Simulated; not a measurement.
# Ca2Ti2O6, a composed functional +U: a self-consistent calculation at fixed positions

Program: an electronic-structure code (development build), plane waves with its own PAW datasets. The cell matches entry 1011211 of the Crystallography Open Database, at 1.008 times its volume per atom.

## Input

Lengths are in Å, energies in eV and positions fractional. Keys for the starting density, mixing and convergence are left out.

```yaml
crystal:
  lattice:
    - [3.80481798, 0.0, 3.80481798]
    - [0.0, 3.80481798, 0.0]
    - [3.80481798, 0.0, -3.80481798]
  atoms:
    - { symbol: Ca, position: [0.0, 0.0, 0.0] }
    - { symbol: Ca, position: [0.5, 0.0, 0.5] }
    - { symbol: Ti, position: [0.0, 0.5, 0.5] }
    - { symbol: Ti, position: [0.5, 0.5, 0.0] }
    - { symbol: O, position: [0.25, 0.5, 0.25] }
    - { symbol: O, position: [0.75, 0.5, 0.75] }
    - { symbol: O, position: [0.25, 0.5, 0.75] }
    - { symbol: O, position: [0.75, 0.5, 0.25] }
    - { symbol: O, position: [0.0, 0.0, 0.5] }
    - { symbol: O, position: [0.5, 0.0, 0.0] }
kpoints:
  mp_grid: { grid: [4, 5, 4], shift: [0.5, 0.0, 0.5] }
magnetization:
  spin_polarized: true
scf:
  occupations: { method: fermi_dirac }
hamiltonian:
  pseudopotentials: { kind: paw }
  xc:
    exchange: { pbe: { weight: 1.0, kappa: 0.962, mu: 0.2758 } }
    correlation: { pbe: 1.0 }
  hubbard:
    projectors: all-electron-ortho-atomic
    sites: [{ species: Ti, l: d, u_eff: 5.74 }]
basis:
  ecutwfc: 420
```

## Result

- Free energy: -12141.4929 eV per cell, -1214.1493 eV per atom (its zero depends on the PAW datasets)
- Energy extrapolated to zero smearing: -12141.4929 eV per cell
- Valence electrons: 80
- k-points at the start of the run: 9
- Spin: collinear, with every site's spin moment under 0.01 μB

Electrons near each atom are the smooth valence density's integral over a sphere (radii in Å: Ca 1.40, Ti 1.40, O 0.95). The spheres may overlap, only waves up to 11 Å⁻¹ are summed, and the values aren't ionic charges.

| Atom | Electrons |
|---|---|
| Ca 1 | 8.39 |
| Ca 2 | 8.39 |
| Ti 3 | 12.44 |
| Ti 4 | 12.44 |
| O 5 | 5.83 |
| O 6 | 5.83 |
| O 7 | 5.83 |
| O 8 | 5.83 |
| O 9 | 5.83 |
| O 10 | 5.83 |

Long-wave Fourier components of the smooth valence density, as its integral over the cell times exp(-iG·r), in electrons:

| h k l | d, Å | Re | Im |
|---|---|---|---|
| 1 0 1 | 3.805 | -13.6 | 0.00 |
| 0 1 0 | 3.805 | -13.6 | 0.00 |
| 1 0 -1 | 3.805 | -13.6 | 0.00 |
| 2 0 0 | 2.690 | 14.7 | 0.00 |
| 0 0 2 | 2.690 | 14.7 | 0.00 |
| 1 1 1 | 2.690 | 14.7 | 0.00 |
| 1 1 -1 | 2.690 | 14.7 | 0.00 |
| 1 -1 1 | 2.690 | 14.7 | 0.00 |
| 1 -1 -1 | 2.690 | 14.7 | 0.00 |
| 0 1 2 | 2.197 | 18.4 | 0.00 |
| 0 1 -2 | 2.197 | 18.4 | 0.00 |
| 2 1 0 | 2.197 | 18.4 | 0.00 |
| 2 -1 0 | 2.197 | 18.4 | 0.00 |
| 2 0 2 | 1.902 | 32.7 | 0.00 |

This state isn't known to be the ground state.
